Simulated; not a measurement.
# Ca2Cr4Se8, PBE: a self-consistent calculation at fixed positions

Program: an electronic-structure code (development build), plane waves with its own PAW datasets. The cell is a known structure type with other elements put in, at an estimated volume. It was generated, and needn't be a real material.

## Input

Lengths are in Å, energies in eV and positions fractional. Keys for the starting density, mixing and convergence are left out.

```yaml
crystal:
  lattice:
    - [0.0, 5.330304, 5.330304]
    - [5.330304, 0.0, 5.330304]
    - [5.330304, 5.330304, 0.0]
  atoms:
    - { symbol: Ca, position: [0.0, 0.0, 0.0] }
    - { symbol: Ca, position: [0.25, 0.25, 0.25] }
    - { symbol: Cr, position: [0.625, 0.625, 0.625] }
    - { symbol: Cr, position: [0.125, 0.625, 0.625] }
    - { symbol: Cr, position: [0.625, 0.625, 0.125] }
    - { symbol: Cr, position: [0.625, 0.125, 0.625] }
    - { symbol: Se, position: [0.3842, 0.3842, 0.3842] }
    - { symbol: Se, position: [0.4026, 0.8658, 0.8658] }
    - { symbol: Se, position: [0.3842, 0.3842, 0.8474] }
    - { symbol: Se, position: [0.8658, 0.4026, 0.8658] }
    - { symbol: Se, position: [0.8474, 0.3842, 0.3842] }
    - { symbol: Se, position: [0.8658, 0.8658, 0.8658] }
    - { symbol: Se, position: [0.3842, 0.8474, 0.3842] }
    - { symbol: Se, position: [0.8658, 0.8658, 0.4026] }
kpoints:
  mp_grid: { grid: [3, 3, 3], shift: [0.0, 0.0, 0.0] }
magnetization:
  spin_polarized: false
scf:
  occupations: { method: cold, width: 0.1062 }
  lower_state_search: "off"
hamiltonian:
  pseudopotentials: { kind: paw }
  xc: pbe
basis:
  ecutwfc: 420
```

## Result

- Free energy: -60899.8727 eV per cell, -4349.9909 eV per atom (its zero depends on the PAW datasets)
- Energy extrapolated to zero smearing: -60899.8558 eV per cell
- Valence electrons: 204
- k-points at the start of the run: 4
- Spin: not polarised

Electrons near each atom are the smooth valence density's integral over a sphere (radii in Å: Ca 1.40, Cr 1.40, Se 1.40). The spheres may overlap, only waves up to 11 Å⁻¹ are summed, and the values aren't ionic charges.

| Atom | Electrons |
|---|---|
| Ca 1 | 8.95 |
| Ca 2 | 8.95 |
| Cr 3 | 13.22 |
| Cr 4 | 13.22 |
| Cr 5 | 13.22 |
| Cr 6 | 13.22 |
| Se 7 | 15.18 |
| Se 8 | 15.18 |
| Se 9 | 15.18 |
| Se 10 | 15.18 |
| Se 11 | 15.18 |
| Se 12 | 15.18 |
| Se 13 | 15.18 |
| Se 14 | 15.18 |

Long-wave Fourier components of the smooth valence density, as its integral over the cell times exp(-iG·r), in electrons:

| h k l | d, Å | Re | Im |
|---|---|---|---|
| 0 1 0 | 6.155 | -16.4 | 16.4 |
| 1 0 0 | 6.155 | -16.4 | 16.4 |
| 1 1 1 | 6.155 | -16.4 | -16.4 |
| 0 0 1 | 6.155 | -16.4 | 16.4 |
| 1 2 1 | 3.769 | 14.6 | 0.00 |
| 1 -1 0 | 3.769 | 14.6 | 0.00 |
| 2 1 1 | 3.769 | 14.6 | 0.00 |
| 0 1 -1 | 3.769 | 14.6 | 0.00 |
| 1 0 -1 | 3.769 | 14.6 | 0.00 |
| 1 1 2 | 3.769 | 14.6 | 0.00 |
| 0 2 1 | 3.214 | 17.9 | 17.9 |
| 1 2 0 | 3.214 | 17.9 | 17.9 |
| 2 0 1 | 3.214 | 17.9 | 17.9 |
| 2 1 0 | 3.214 | 17.9 | 17.9 |

This state isn't known to be the ground state.
